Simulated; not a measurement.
# Sm2Rh6B4, PBE: a self-consistent calculation at fixed positions

Program: an electronic-structure code (development build), plane waves with its own PAW datasets. The cell is a crystal's, with a point defect. It was generated, and needn't be a real material.

## Input

Lengths are in Å, energies in eV and positions fractional. Keys for the starting density, mixing and convergence are left out.

```yaml
crystal:
  lattice:
    - [5.506807, -0.033265, 0.00795]
    - [-2.782212, 4.709962, -0.017817]
    - [0.00911, -0.018315, 6.241142]
  atoms:
    - { symbol: Sm, position: [0.975596, 0.013603, 0.992819] }
    - { symbol: Rh, position: [0.996876, 0.996265, 0.507453] }
    - { symbol: Rh, position: [0.498314, 0.992048, 0.246407] }
    - { symbol: Rh, position: [0.503835, 0.996204, 0.755707] }
    - { symbol: Rh, position: [0.50068, 0.496754, 0.26047] }
    - { symbol: Rh, position: [0.503565, 0.516052, 0.763043] }
    - { symbol: Rh, position: [0.00741, 0.505115, 0.248469] }
    - { symbol: Sm, position: [0.997721, 0.496034, 0.747168] }
    - { symbol: B, position: [0.332601, 0.678496, 0.999384] }
    - { symbol: B, position: [0.311526, 0.647779, 0.49652] }
    - { symbol: B, position: [0.662114, 0.32694, 0.005222] }
    - { symbol: B, position: [0.67693, 0.328109, 0.493437] }
kpoints:
  mp_grid: { grid: [4, 4, 3], shift: [0.5, 0.5, 0.5] }
magnetization:
  spin_polarized: false
scf:
  occupations: { method: fermi_dirac }
  lower_state_search: "off"
hamiltonian:
  pseudopotentials: { kind: paw }
  xc: pbe
basis:
  ecutwfc: 420
```

## Result

- Free energy: -55522.3516 eV per cell, -4626.8626 eV per atom (its zero depends on the PAW datasets)
- Energy extrapolated to zero smearing: -55521.6723 eV per cell
- Valence electrons: 146
- k-points at the start of the run: 24
- Spin: not polarised

Electrons near each atom are the smooth valence density's integral over a sphere (radii in Å: Sm 1.40, Rh 1.40, B 1.15). The spheres may overlap, only waves up to 11 Å⁻¹ are summed, and the values aren't ionic charges.

| Atom | Electrons |
|---|---|
| Sm 1 | 13.79 |
| Rh 2 | 15.90 |
| Rh 3 | 16.58 |
| Rh 4 | 16.64 |
| Rh 5 | 16.46 |
| Rh 6 | 16.54 |
| Rh 7 | 16.64 |
| Sm 8 | 14.63 |
| B 9 | 3.16 |
| B 10 | 3.07 |
| B 11 | 3.05 |
| B 12 | 2.98 |

Long-wave Fourier components of the smooth valence density, as its integral over the cell times exp(-iG·r), in electrons:

| h k l | d, Å | Re | Im |
|---|---|---|---|
| 0 0 1 | 6.241 | -0.62 | -0.49 |
| 1 -1 0 | 4.775 | -5.22 | 5.17 |
| 1 0 0 | 4.724 | -7.74 | 2.11 |
| 0 1 0 | 4.693 | -4.35 | 1.44 |
| 1 -1 1 | 3.802 | -4.36 | 5.58 |
| 1 -1 -1 | 3.782 | -1.26 | -0.47 |
| 1 0 -1 | 3.768 | -2.23 | 2.21 |
| 1 0 1 | 3.766 | -5.02 | 0.61 |
| 0 1 -1 | 3.761 | -0.60 | -4.00 |
| 0 1 1 | 3.740 | -1.78 | 2.27 |
| 0 0 2 | 3.120 | -38.2 | 2.85 |
| 2 -1 0 | 2.753 | 3.92 | 2.62 |
| 1 -2 0 | 2.735 | 0.50 | 2.25 |
| 1 1 0 | 2.706 | 4.33 | 0.03 |

This state isn't known to be the ground state.
